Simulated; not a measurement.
# Bi4MnS7, r2SCAN: a self-consistent calculation at fixed positions

Program: an electronic-structure code (development build), plane waves with its own PAW datasets. The cell is strained, with displaced atoms. It was generated, and needn't be a real material.

## Input

Lengths are in Å, energies in eV and positions fractional. Keys for the starting density, mixing and convergence are left out.

```yaml
crystal:
  lattice:
    - [-0.001058, 3.981356, -0.000537]
    - [6.484045, -1.9924, -0.00092]
    - [3.027201, 0.000743, -11.484117]
  atoms:
    - { symbol: Bi, position: [0.121312, 0.233703, 0.071638] }
    - { symbol: Bi, position: [0.9094, 0.760847, 0.938924] }
    - { symbol: Bi, position: [0.391994, 0.68231, 0.324284] }
    - { symbol: Bi, position: [0.635531, 0.351876, 0.664868] }
    - { symbol: Mn, position: [0.974024, 0.00654, 0.496675] }
    - { symbol: S, position: [0.923464, 0.914024, 0.305713] }
    - { symbol: S, position: [0.018696, 0.023536, 0.713477] }
    - { symbol: S, position: [0.242653, 0.51412, 0.859785] }
    - { symbol: S, position: [0.77652, 0.517946, 0.138114] }
    - { symbol: S, position: [0.327776, 0.722178, 0.555108] }
    - { symbol: S, position: [0.592988, 0.327701, 0.46254] }
    - { symbol: S, position: [0.500639, 0.000854, 0.012157] }
kpoints:
  mp_grid: { grid: [5, 3, 2], shift: [0.0, 0.5, 0.0] }
magnetization:
  spin_polarized: false
scf:
  occupations: { method: fermi_dirac }
  lower_state_search: "off"
hamiltonian:
  pseudopotentials: { kind: paw }
  xc: r2scan
basis:
  ecutwfc: 500
```

## Result

- Free energy: -59889.6946 eV per cell, -4990.8079 eV per atom (its zero depends on the PAW datasets)
- Energy extrapolated to zero smearing: -59889.5657 eV per cell
- Valence electrons: 117
- k-points at the start of the run: 16
- Spin: not polarised

Electrons near each atom are the smooth valence density's integral over a sphere (radii in Å: Bi 1.40, Mn 1.40, S 1.32). The spheres may overlap, only waves up to 11 Å⁻¹ are summed, and the values aren't ionic charges.

| Atom | Electrons |
|---|---|
| Bi 1 | 12.64 |
| Bi 2 | 12.72 |
| Bi 3 | 12.85 |
| Bi 4 | 12.63 |
| Mn 5 | 13.94 |
| S 6 | 5.60 |
| S 7 | 5.24 |
| S 8 | 5.23 |
| S 9 | 5.32 |
| S 10 | 5.19 |
| S 11 | 5.32 |
| S 12 | 5.36 |

Long-wave Fourier components of the smooth valence density, as its integral over the cell times exp(-iG·r), in electrons:

| h k l | d, Å | Re | Im |
|---|---|---|---|
| 0 0 1 | 11.484 | -3.42 | -1.18 |
| 0 1 0 | 6.269 | 4.05 | 4.19 |
| 0 1 1 | 6.209 | 2.77 | -1.17 |
| 0 0 2 | 5.742 | 19.6 | -2.10 |
| 0 1 -1 | 4.993 | -14.7 | 1.91 |
| 0 1 2 | 4.903 | -13.1 | -0.92 |
| 0 0 3 | 3.828 | 11.5 | -0.61 |
| 1 -1 0 | 3.795 | 19.7 | -0.70 |
| 1 0 0 | 3.794 | 12.0 | 1.67 |
| 0 1 -2 | 3.781 | 40.6 | -3.68 |
| 0 1 3 | 3.716 | -29.9 | 1.16 |
| 1 -1 -1 | 3.689 | -15.0 | -0.40 |
| 1 0 1 | 3.689 | 0.73 | -1.85 |
| 1 -1 1 | 3.524 | 13.4 | -3.35 |

This state isn't known to be the ground state.
